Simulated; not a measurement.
# SNa2, PBE: a self-consistent calculation at fixed positions

Program: an electronic-structure code (development build), plane waves with its own PAW datasets. The cell is a known structure type with other elements put in, then strained and with its atoms displaced. It was generated, and needn't be a real material.

## Input

Lengths are in Å, energies in eV and positions fractional. Keys for the starting density, mixing and convergence are left out.

```yaml
crystal:
  lattice:
    - [0.001226, 3.283817, 3.284042]
    - [3.277888, 0.002232, 3.283036]
    - [3.277678, 3.282601, 0.002442]
  atoms:
    - { symbol: S, position: [0.994808, 0.988881, 0.008615] }
    - { symbol: Na, position: [0.224717, 0.26722, 0.260932] }
    - { symbol: Na, position: [0.720821, 0.739509, 0.768425] }
kpoints:
  mp_grid: { grid: [5, 5, 5], shift: [0.0, 0.0, 0.0] }
magnetization:
  spin_polarized: false
scf:
  occupations: { method: fermi_dirac, width: 0.0156 }
  lower_state_search: "off"
hamiltonian:
  pseudopotentials: { kind: paw }
  xc: pbe
basis:
  ecutwfc: 420
```

## Result

- Free energy: -3878.1190 eV per cell, -1292.7063 eV per atom (its zero depends on the PAW datasets)
- Energy extrapolated to zero smearing: -3878.1190 eV per cell
- Valence electrons: 24
- k-points at the start of the run: 63
- Spin: not polarised

Electrons near each atom are the smooth valence density's integral over a sphere (radii in Å: S 1.32, Na 1.40). The spheres may overlap, only waves up to 11 Å⁻¹ are summed, and the values aren't ionic charges.

| Atom | Electrons |
|---|---|
| S 1 | 5.31 |
| Na 2 | 8.31 |
| Na 3 | 8.31 |

Long-wave Fourier components of the smooth valence density, as its integral over the cell times exp(-iG·r), in electrons:

| h k l | d, Å | Re | Im |
|---|---|---|---|
| 1 1 1 | 3.790 | 4.90 | 0.25 |
| 1 0 0 | 3.788 | 3.64 | 0.09 |
| 0 1 0 | 3.787 | 2.55 | 0.30 |
| 0 0 1 | 3.787 | 4.14 | -0.23 |
| 1 1 0 | 3.282 | -10.5 | -1.73 |
| 1 0 1 | 3.282 | -10.6 | -1.15 |
| 0 1 1 | 3.277 | -10.6 | 1.61 |
| 2 1 1 | 2.322 | 12.8 | 2.77 |
| 0 1 -1 | 2.320 | 13.0 | 1.00 |
| 1 2 1 | 2.320 | 13.0 | 0.59 |
| 1 1 2 | 2.319 | 13.1 | -0.41 |
| 1 -1 0 | 2.319 | 12.9 | 2.19 |
| 1 0 -1 | 2.319 | 12.7 | 3.18 |
| 2 2 1 | 1.980 | -1.14 | -0.28 |

This state isn't known to be the ground state.
